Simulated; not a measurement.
# Zr4Cl4, PBE: a self-consistent calculation at fixed positions

Program: an electronic-structure code (development build), plane waves with its own PAW datasets. The cell is a known structure type with other elements put in, at an estimated volume. It was generated, and needn't be a real material.

## Input

Lengths are in Å, energies in eV and positions fractional. Keys for the starting density, mixing and convergence are left out.

```yaml
crystal:
  lattice:
    - [1.997185, 3.459225, 0.0]
    - [-1.997185, 3.459225, 0.0]
    - [0.0, 0.0, 13.510922]
  atoms:
    - { symbol: Zr, position: [0.33333, 0.33334, 0.117] }
    - { symbol: Zr, position: [0.66666, 0.66667, 0.617] }
    - { symbol: Zr, position: [0.33333, 0.33334, 0.383] }
    - { symbol: Zr, position: [0.66667, 0.66667, 0.883] }
    - { symbol: Cl, position: [0.0, 0.0, 0.0] }
    - { symbol: Cl, position: [0.0, 0.0, 0.5] }
    - { symbol: Cl, position: [0.66667, 0.66666, 0.25] }
    - { symbol: Cl, position: [0.33334, 0.33333, 0.75] }
kpoints:
  mp_grid: { grid: [5, 5, 2], shift: [0.0, 0.0, 0.5] }
magnetization:
  spin_polarized: false
scf:
  occupations: { method: fermi_dirac, width: 0.0102 }
  lower_state_search: "off"
hamiltonian:
  pseudopotentials: { kind: paw }
  xc: pbe
basis:
  ecutwfc: 420
```

## Result

- Free energy: -21054.0498 eV per cell, -2631.7562 eV per atom (its zero depends on the PAW datasets)
- Energy extrapolated to zero smearing: -21054.0458 eV per cell
- Valence electrons: 76
- k-points at the start of the run: 5
- Spin: not polarised

Electrons near each atom are the smooth valence density's integral over a sphere (radii in Å: Zr 1.40, Cl 1.28). The spheres may overlap, only waves up to 11 Å⁻¹ are summed, and the values aren't ionic charges.

| Atom | Electrons |
|---|---|
| Zr 1 | 9.89 |
| Zr 2 | 9.89 |
| Zr 3 | 9.89 |
| Zr 4 | 9.89 |
| Cl 5 | 6.31 |
| Cl 6 | 6.31 |
| Cl 7 | 6.21 |
| Cl 8 | 6.21 |

Long-wave Fourier components of the smooth valence density, as its integral over the cell times exp(-iG·r), in electrons:

| h k l | d, Å | Re | Im |
|---|---|---|---|
| 0 0 2 | 6.755 | 4.06 | 0.00 |
| 1 1 0 | 3.459 | -9.64 | 0.00 |
| 0 1 0 | 3.459 | -9.64 | 0.00 |
| 1 0 0 | 3.459 | -9.64 | 0.00 |
| 0 0 4 | 3.378 | -10.2 | 0.00 |
| 1 1 1 | 3.351 | 8.55 | 0.00 |
| 1 1 -1 | 3.351 | -8.55 | 0.00 |
| 0 1 1 | 3.351 | -8.55 | 0.00 |
| 0 1 -1 | 3.351 | 8.55 | 0.00 |
| 1 0 1 | 3.351 | -8.55 | 0.00 |
| 1 0 -1 | 3.351 | 8.55 | 0.00 |
| 0 1 2 | 3.079 | 9.37 | 0.00 |
| 0 1 -2 | 3.079 | 9.37 | 0.00 |
| 1 0 2 | 3.079 | 9.37 | 0.00 |

This state isn't known to be the ground state.
